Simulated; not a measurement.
# CsAs3Zn4, PBE: a self-consistent calculation at fixed positions

Program: an electronic-structure code (development build), plane waves with its own PAW datasets. The cell is a known structure type with other elements put in, then strained and with its atoms displaced. It was generated, and needn't be a real material.

## Input

Lengths are in Å, energies in eV and positions fractional. Keys for the starting density, mixing and convergence are left out.

```yaml
crystal:
  lattice:
    - [4.183083, 0.014027, -0.023657]
    - [0.014027, 4.149488, 0.005975]
    - [-0.059834, 0.015113, 10.645407]
  atoms:
    - { symbol: Cs, position: [0.97591, 0.011811, 0.48777] }
    - { symbol: As, position: [0.499078, 0.500555, 0.284219] }
    - { symbol: As, position: [0.503429, 0.524666, 0.722989] }
    - { symbol: As, position: [0.005117, 0.017355, 0.014226] }
    - { symbol: Zn, position: [0.998423, 0.503707, 0.154349] }
    - { symbol: Zn, position: [0.483665, 0.99531, 0.161684] }
    - { symbol: Zn, position: [0.038506, 0.490571, 0.852291] }
    - { symbol: Zn, position: [0.486663, 0.007459, 0.850528] }
kpoints:
  mp_grid: { grid: [4, 4, 2], shift: [0.5, 0.5, 0.0] }
magnetization:
  spin_polarized: false
scf:
  occupations: { method: fermi_dirac, width: 0.0545 }
  lower_state_search: "off"
hamiltonian:
  pseudopotentials: { kind: paw }
  xc: pbe
basis:
  ecutwfc: 420
```

## Result

- Free energy: -33517.6932 eV per cell, -4189.7116 eV per atom (its zero depends on the PAW datasets)
- Energy extrapolated to zero smearing: -33517.6932 eV per cell
- Valence electrons: 102
- k-points at the start of the run: 16
- Spin: not polarised

Electrons near each atom are the smooth valence density's integral over a sphere (radii in Å: Cs 1.40, As 1.40, Zn 1.40). The spheres may overlap, only waves up to 11 Å⁻¹ are summed, and the values aren't ionic charges.

| Atom | Electrons |
|---|---|
| Cs 1 | 6.70 |
| As 2 | 14.26 |
| As 3 | 14.18 |
| As 4 | 14.27 |
| Zn 5 | 11.37 |
| Zn 6 | 11.38 |
| Zn 7 | 11.29 |
| Zn 8 | 11.30 |

Long-wave Fourier components of the smooth valence density, as its integral over the cell times exp(-iG·r), in electrons:

| h k l | d, Å | Re | Im |
|---|---|---|---|
| 0 0 1 | 10.645 | 27.2 | -2.57 |
| 0 0 2 | 5.322 | -20.0 | 0.61 |
| 1 0 0 | 4.183 | -7.54 | -3.52 |
| 0 1 0 | 4.149 | -7.22 | -0.28 |
| 1 0 -1 | 3.908 | 10.6 | -1.85 |
| 1 0 1 | 3.878 | 13.4 | -4.89 |
| 0 1 1 | 3.870 | 10.4 | -3.07 |
| 0 1 -1 | 3.862 | 11.7 | -0.09 |
| 0 0 3 | 3.548 | -16.2 | -1.56 |
| 1 0 -2 | 3.307 | 32.9 | 4.05 |
| 0 1 2 | 3.277 | 34.3 | -4.93 |
| 1 0 2 | 3.271 | 36.5 | -1.60 |
| 0 1 -2 | 3.268 | 30.9 | -0.88 |
| 1 1 0 | 2.956 | -0.52 | -2.72 |

This state isn't known to be the ground state.
